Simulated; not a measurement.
# Gd2Nb2Si2, PBE: a self-consistent calculation at fixed positions

Program: an electronic-structure code (development build), plane waves with its own PAW datasets. The cell is a known structure type with other elements put in, then strained and with its atoms displaced. It was generated, and needn't be a real material.

## Input

Lengths are in Å, energies in eV and positions fractional. Keys for the starting density, mixing and convergence are left out.

```yaml
crystal:
  lattice:
    - [4.121066, 0.035848, 0.048017]
    - [0.035848, 4.116087, 0.075621]
    - [0.085608, 0.134823, 7.320509]
  atoms:
    - { symbol: Gd, position: [0.222251, 0.226559, 0.642405] }
    - { symbol: Gd, position: [0.678159, 0.741325, 0.342016] }
    - { symbol: Nb, position: [0.773382, 0.171165, 0.941055] }
    - { symbol: Nb, position: [0.275265, 0.726952, 0.961556] }
    - { symbol: Si, position: [0.210239, 0.201389, 0.250467] }
    - { symbol: Si, position: [0.751623, 0.740594, 0.781171] }
kpoints:
  mp_grid: { grid: [5, 5, 3], shift: [0.0, 0.5, 0.5] }
magnetization:
  spin_polarized: false
scf:
  occupations: { method: fermi_dirac }
  lower_state_search: "off"
hamiltonian:
  pseudopotentials: { kind: paw }
  xc: pbe
basis:
  ecutwfc: 420
```

## Result

- Free energy: -29027.1607 eV per cell, -4837.8601 eV per atom (its zero depends on the PAW datasets)
- Energy extrapolated to zero smearing: -29026.3501 eV per cell
- Valence electrons: 70
- k-points at the start of the run: 38
- Spin: not polarised

Electrons near each atom are the smooth valence density's integral over a sphere (radii in Å: Gd 1.40, Nb 1.40, Si 1.40). The spheres may overlap, only waves up to 11 Å⁻¹ are summed, and the values aren't ionic charges.

| Atom | Electrons |
|---|---|
| Gd 1 | 16.02 |
| Gd 2 | 15.89 |
| Nb 3 | 11.75 |
| Nb 4 | 11.58 |
| Si 5 | 3.34 |
| Si 6 | 4.23 |

Long-wave Fourier components of the smooth valence density, as its integral over the cell times exp(-iG·r), in electrons:

| h k l | d, Å | Re | Im |
|---|---|---|---|
| 0 0 1 | 7.315 | 3.67 | 5.97 |
| 1 0 0 | 4.120 | -2.97 | -1.05 |
| 0 1 0 | 4.114 | 4.86 | 1.17 |
| 0 0 2 | 3.658 | 2.22 | 9.55 |
| 0 1 1 | 3.643 | 18.7 | 4.95 |
| 1 0 1 | 3.625 | 15.5 | 7.44 |
| 1 0 -1 | 3.555 | -12.6 | -4.18 |
| 0 1 -1 | 3.531 | -15.0 | -0.07 |
| 1 1 0 | 2.936 | -7.91 | -6.68 |
| 1 -1 0 | 2.887 | 10.1 | 9.95 |
| 0 1 2 | 2.784 | -16.9 | -0.66 |
| 1 0 2 | 2.767 | -18.1 | -7.77 |
| 1 1 1 | 2.765 | 18.9 | 9.76 |
| 1 0 -2 | 2.705 | 19.6 | 3.08 |

This state isn't known to be the ground state.
